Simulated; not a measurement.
# Sb2K2Zn2, r2SCAN with spin-orbit coupling: a self-consistent calculation at fixed positions

Program: an electronic-structure code (development build), plane waves with its own PAW datasets. The cell is a known structure type with other elements put in, then strained and with its atoms displaced. It was generated, and needn't be a real material.

## Input

Lengths are in Å, energies in eV and positions fractional. Keys for the starting density, mixing and convergence are left out.

```yaml
crystal:
  lattice:
    - [4.758193, 0.001476, -0.074317]
    - [0.001476, 4.606357, 0.011967]
    - [-0.132909, 0.021403, 8.39515]
  atoms:
    - { symbol: Sb, position: [0.958179, 0.479832, 0.144085] }
    - { symbol: Sb, position: [0.449298, 0.003702, 0.809353] }
    - { symbol: K, position: [0.006493, 0.498429, 0.657352] }
    - { symbol: K, position: [0.530788, 0.01915, 0.33977] }
    - { symbol: Zn, position: [0.964368, 0.013284, 0.974851] }
    - { symbol: Zn, position: [0.422366, 0.442925, 0.009485] }
kpoints:
  mp_grid: { grid: [4, 4, 2], shift: [0.5, 0.5, 0.5] }
magnetization:
  noncollinear: true
  spin_orbit: true
scf:
  occupations: { method: fermi_dirac }
hamiltonian:
  pseudopotentials: { kind: paw_fr }
  xc: r2scan
basis:
  ecutwfc: 500
```

## Result

- Free energy: -22709.6954 eV per cell, -3784.9492 eV per atom (its zero depends on the PAW datasets)
- Energy extrapolated to zero smearing: -22709.6883 eV per cell
- Valence electrons: 72
- k-points at the start of the run: 16
- Spin: spinor wavefunctions, with every site's spin moment under 0.01 μB

Electrons near each atom are the smooth valence density's integral over a sphere (radii in Å: Sb 1.40, K 1.40, Zn 1.40). The spheres may overlap, only waves up to 11 Å⁻¹ are summed, and the values aren't ionic charges.

| Atom | Electrons |
|---|---|
| Sb 1 | 13.29 |
| Sb 2 | 13.23 |
| K 3 | 7.84 |
| K 4 | 7.81 |
| Zn 5 | 11.21 |
| Zn 6 | 11.23 |

Long-wave Fourier components of the smooth valence density, as the integral over the cell of the density times exp(-iG·r), in electrons:

| h k l | d, Å | Re | Im |
|---|---|---|---|
| 0 0 1 | 8.392 | 27.5 | 3.09 |
| 1 0 0 | 4.756 | 1.26 | -2.16 |
| 0 1 0 | 4.606 | 0.65 | -7.03 |
| 0 0 2 | 4.196 | 2.54 | -1.54 |
| 1 0 -1 | 4.195 | -2.80 | 3.59 |
| 1 0 1 | 4.083 | 9.56 | -8.26 |
| 0 1 1 | 4.047 | -3.66 | 5.86 |
| 0 1 -1 | 4.029 | -0.61 | -15.2 |
| 1 1 0 | 3.310 | -14.2 | 3.27 |
| 1 -1 0 | 3.308 | -12.3 | -0.05 |
| 1 0 -2 | 3.197 | 2.81 | 19.8 |
| 0 1 2 | 3.110 | -5.13 | 25.0 |
| 1 -1 -1 | 3.104 | 11.8 | 1.50 |
| 1 0 2 | 3.099 | 6.87 | -21.3 |

This state isn't known to be the ground state.
